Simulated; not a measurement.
# Fe4Na4O8, PBE +U: a self-consistent calculation at fixed positions

Program: an electronic-structure code (development build), plane waves with its own PAW datasets. The cell matches entry 1009034 of the Crystallography Open Database, at 1.009 times its volume per atom.

## Input

Lengths are in Å, energies in eV and positions fractional. Keys for the starting density, mixing and convergence are left out.

```yaml
crystal:
  lattice:
    - [5.68932698, 0.0, 0.0]
    - [0.0, 7.15779924, 0.0]
    - [0.0, 0.0, 5.3934258]
  atoms:
    - { symbol: Fe, position: [0.075, 0.128, 0.0], spin: 4.0 }
    - { symbol: Fe, position: [0.925, 0.872, 0.5], spin: -4.0 }
    - { symbol: Fe, position: [0.425, 0.628, 0.5], spin: 4.0 }
    - { symbol: Fe, position: [0.575, 0.372, 0.0], spin: -4.0 }
    - { symbol: Na, position: [0.4, 0.135, 0.5] }
    - { symbol: Na, position: [0.6, 0.865, 0.0] }
    - { symbol: Na, position: [0.1, 0.635, 0.0] }
    - { symbol: Na, position: [0.9, 0.365, 0.5] }
    - { symbol: O, position: [0.05, 0.1, 0.33] }
    - { symbol: O, position: [0.95, 0.9, 0.83] }
    - { symbol: O, position: [0.45, 0.6, 0.83] }
    - { symbol: O, position: [0.55, 0.4, 0.33] }
    - { symbol: O, position: [0.38, 0.125, 0.9] }
    - { symbol: O, position: [0.62, 0.875, 0.4] }
    - { symbol: O, position: [0.12, 0.625, 0.4] }
    - { symbol: O, position: [0.88, 0.375, 0.9] }
kpoints:
  mp_grid: { grid: [3, 3, 4], shift: [0.5, 0.5, 0.0] }
magnetization:
  spin_polarized: true
scf:
  occupations: { method: fermi_dirac }
hamiltonian:
  pseudopotentials: { kind: paw }
  xc: pbe
  hubbard:
    projectors: all-electron-ortho-atomic
    sites:
      - { species: Fe, l: d, u_eff: 6.67 }
      - { species: O, l: p, u_eff: 2.52 }
basis:
  ecutwfc: 420
```

## Result

- Free energy: -28391.6650 eV per cell, -1774.4791 eV per atom (its zero depends on the PAW datasets)
- Energy extrapolated to zero smearing: -28391.6650 eV per cell
- Valence electrons: 148
- k-points at the start of the run: 14
- Spin: collinear
- Total spin moment of the cell: about 0.0 μB

Electrons near each atom are the smooth valence density's integral over a sphere (radii in Å: Fe 1.40, Na 1.40, O 0.95). The spheres may overlap, only waves up to 11 Å⁻¹ are summed, and the values aren't ionic charges. The spin moments are the program's own, from other spheres that don't overlap.

| Atom | Electrons | Spin moment, μB |
|---|---|---|
| Fe 1 | 15.93 | 3.73 |
| Fe 2 | 15.93 | -3.73 |
| Fe 3 | 15.93 | 3.73 |
| Fe 4 | 15.93 | -3.73 |
| Na 5 | 8.57 | 0.00 |
| Na 6 | 8.57 | 0.00 |
| Na 7 | 8.57 | 0.00 |
| Na 8 | 8.57 | 0.00 |
| O 9 | 5.77 | 0.06 |
| O 10 | 5.77 | -0.06 |
| O 11 | 5.77 | 0.06 |
| O 12 | 5.77 | -0.06 |
| O 13 | 5.72 | 0.09 |
| O 14 | 5.72 | -0.09 |
| O 15 | 5.72 | 0.09 |
| O 16 | 5.72 | -0.09 |

Long-wave Fourier components of the smooth valence density, as its integral over the cell times exp(-iG·r), in electrons:

| h k l | d, Å | Re | Im |
|---|---|---|---|
| 1 1 0 | 4.454 | 21.6 | 0.00 |
| 1 -1 0 | 4.454 | 21.6 | 0.00 |
| 0 1 1 | 4.308 | -2.21 | -20.9 |
| 0 1 -1 | 4.308 | 2.21 | -20.9 |
| 0 2 0 | 3.579 | 0.97 | 0.00 |
| 1 1 1 | 3.434 | 1.30 | -9.37 |
| 1 1 -1 | 3.434 | -1.30 | -9.37 |
| 1 -1 1 | 3.434 | 1.30 | -9.37 |
| 1 -1 -1 | 3.434 | -1.30 | -9.37 |
| 1 2 0 | 3.029 | -54.2 | 0.00 |
| 1 -2 0 | 3.029 | 54.2 | 0.00 |
| 2 0 0 | 2.845 | 48.8 | 0.00 |
| 0 0 2 | 2.697 | 63.2 | 30.7 |
| 2 1 0 | 2.643 | 0.21 | 0.00 |

This state isn't known to be the ground state.
